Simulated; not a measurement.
# Ni4Th2, a composed functional: a self-consistent calculation at fixed positions

Program: an electronic-structure code (development build), plane waves with its own PAW datasets. The cell is a known structure type with other elements put in, at an estimated volume. It was generated, and needn't be a real material.

## Input

Lengths are in Å, energies in eV and positions fractional. Keys for the starting density, mixing and convergence are left out.

```yaml
crystal:
  lattice:
    - [0.0, 3.750196, 3.750196]
    - [3.750196, 0.0, 3.750196]
    - [3.750196, 3.750196, 0.0]
  atoms:
    - { symbol: Ni, position: [0.625, 0.625, 0.625] }
    - { symbol: Ni, position: [0.125, 0.625, 0.625] }
    - { symbol: Ni, position: [0.625, 0.625, 0.125] }
    - { symbol: Ni, position: [0.625, 0.125, 0.625] }
    - { symbol: Th, position: [0.0, 0.0, 0.0] }
    - { symbol: Th, position: [0.25, 0.25, 0.25] }
kpoints:
  mp_grid: { grid: [4, 4, 4], shift: [0.0, 0.0, 0.0] }
magnetization:
  spin_polarized: false
scf:
  occupations: { method: tetrahedron }
  lower_state_search: "off"
hamiltonian:
  pseudopotentials: { kind: paw }
  xc: { exchange: r2scan, correlation: pbesol }
basis:
  ecutwfc: 500
```

## Result

- Free energy: -49920.6305 eV per cell, -8320.1051 eV per atom (its zero depends on the PAW datasets)
- Valence electrons: 96
- k-points at the start of the run: 8
- Spin: not polarised

Electrons near each atom are the smooth valence density's integral over a sphere (radii in Å: Ni 1.38, Th 1.40). The spheres may overlap, only waves up to 11 Å⁻¹ are summed, and the values aren't ionic charges.

| Atom | Electrons |
|---|---|
| Ni 1 | 17.68 |
| Ni 2 | 17.68 |
| Ni 3 | 17.68 |
| Ni 4 | 17.68 |
| Th 5 | 8.80 |
| Th 6 | 8.80 |

Long-wave Fourier components of the smooth valence density, as the integral over the cell of the density times exp(-iG·r), in electrons:

| h k l | d, Å | Re | Im |
|---|---|---|---|
| 0 0 1 | 4.330 | -15.4 | 15.4 |
| 0 1 0 | 4.330 | -15.4 | 15.4 |
| 1 0 0 | 4.330 | -15.4 | 15.4 |
| 1 1 1 | 4.330 | -15.4 | -15.4 |
| 0 1 -1 | 2.652 | 5.59 | 0.00 |
| 1 0 -1 | 2.652 | 5.59 | 0.00 |
| 1 1 2 | 2.652 | 5.59 | 0.00 |
| 1 2 1 | 2.652 | 5.59 | 0.00 |
| 1 -1 0 | 2.652 | 5.59 | 0.00 |
| 2 1 1 | 2.652 | 5.59 | 0.00 |
| 1 1 -1 | 2.261 | 18.0 | -18.0 |
| 1 2 0 | 2.261 | 18.0 | 18.0 |
| 2 1 0 | 2.261 | 18.0 | 18.0 |
| 2 2 1 | 2.261 | 18.0 | -18.0 |

This state isn't known to be the ground state. Spin polarisation was switched off, and a magnetic state may lie much lower.
